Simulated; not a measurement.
# C6Lu6Si2, r2SCAN: a self-consistent calculation at fixed positions

Program: an electronic-structure code (development build), plane waves with its own PAW datasets. The cell is a known structure type with other elements put in, at an estimated volume. It was generated, and needn't be a real material.

## Input

Lengths are in Å, energies in eV and positions fractional. Keys for the starting density, mixing and convergence are left out.

```yaml
crystal:
  lattice:
    - [2.538756, 2.554821, 0.0]
    - [2.538756, -2.554821, 0.0]
    - [0.0, 0.0, -15.98325]
  atoms:
    - { symbol: C, position: [0.595, 0.405, 0.75] }
    - { symbol: C, position: [0.405, 0.595, 0.25] }
    - { symbol: Lu, position: [0.58557, 0.41443, 0.60394] }
    - { symbol: Lu, position: [0.41443, 0.58557, 0.10394] }
    - { symbol: Lu, position: [0.41443, 0.58557, 0.39606] }
    - { symbol: Lu, position: [0.58557, 0.41443, 0.89606] }
    - { symbol: C, position: [0.0959, 0.9041, 0.5871] }
    - { symbol: C, position: [0.9041, 0.0959, 0.0871] }
    - { symbol: C, position: [0.9041, 0.0959, 0.4129] }
    - { symbol: C, position: [0.0959, 0.9041, 0.9129] }
    - { symbol: Si, position: [0.0, 0.0, 0.5] }
    - { symbol: Si, position: [0.0, 0.0, 0.0] }
    - { symbol: Lu, position: [0.09165, 0.90835, 0.75] }
    - { symbol: Lu, position: [0.90835, 0.09165, 0.25] }
kpoints:
  mp_grid: { grid: [5, 5, 2], shift: [0.0, 0.0, 0.5] }
magnetization:
  spin_polarized: false
scf:
  occupations: { method: fermi_dirac }
  lower_state_search: "off"
hamiltonian:
  pseudopotentials: { kind: paw }
  xc: r2scan
basis:
  ecutwfc: 500
```

## Result

- Free energy: -91248.2556 eV per cell, -6517.7325 eV per atom (its zero depends on the PAW datasets)
- Energy extrapolated to zero smearing: -91248.1633 eV per cell
- Valence electrons: 182
- k-points at the start of the run: 9
- Spin: not polarised

Electrons near each atom are the smooth valence density's integral over a sphere (radii in Å: C 1.06, Lu 1.40, Si 1.40). The spheres may overlap, only waves up to 11 Å⁻¹ are summed, and the values aren't ionic charges.

| Atom | Electrons |
|---|---|
| C 1 | 3.70 |
| C 2 | 3.70 |
| Lu 3 | 23.03 |
| Lu 4 | 23.03 |
| Lu 5 | 23.03 |
| Lu 6 | 23.03 |
| C 7 | 4.19 |
| C 8 | 4.19 |
| C 9 | 4.19 |
| C 10 | 4.19 |
| Si 11 | 5.84 |
| Si 12 | 5.84 |
| Lu 13 | 22.90 |
| Lu 14 | 22.90 |

Long-wave Fourier components of the smooth valence density, as its integral over the cell times exp(-iG·r), in electrons:

| h k l | d, Å | Re | Im |
|---|---|---|---|
| 0 0 2 | 7.992 | -16.5 | 0.00 |
| 0 0 4 | 3.996 | -25.8 | 0.00 |
| 0 1 0 | 3.602 | -25.1 | 0.00 |
| 1 0 0 | 3.602 | -25.1 | 0.00 |
| 0 1 1 | 3.514 | 2.76 | 0.00 |
| 0 1 -1 | 3.514 | -2.76 | 0.00 |
| 1 0 1 | 3.514 | -2.76 | 0.00 |
| 1 0 -1 | 3.514 | 2.76 | 0.00 |
| 0 1 2 | 3.284 | -35.1 | 0.00 |
| 0 1 -2 | 3.284 | -35.1 | 0.00 |
| 1 0 2 | 3.284 | -35.1 | 0.00 |
| 1 0 -2 | 3.284 | -35.1 | 0.00 |
| 0 1 3 | 2.984 | 42.7 | 0.00 |
| 0 1 -3 | 2.984 | -42.7 | 0.00 |

This state isn't known to be the ground state.
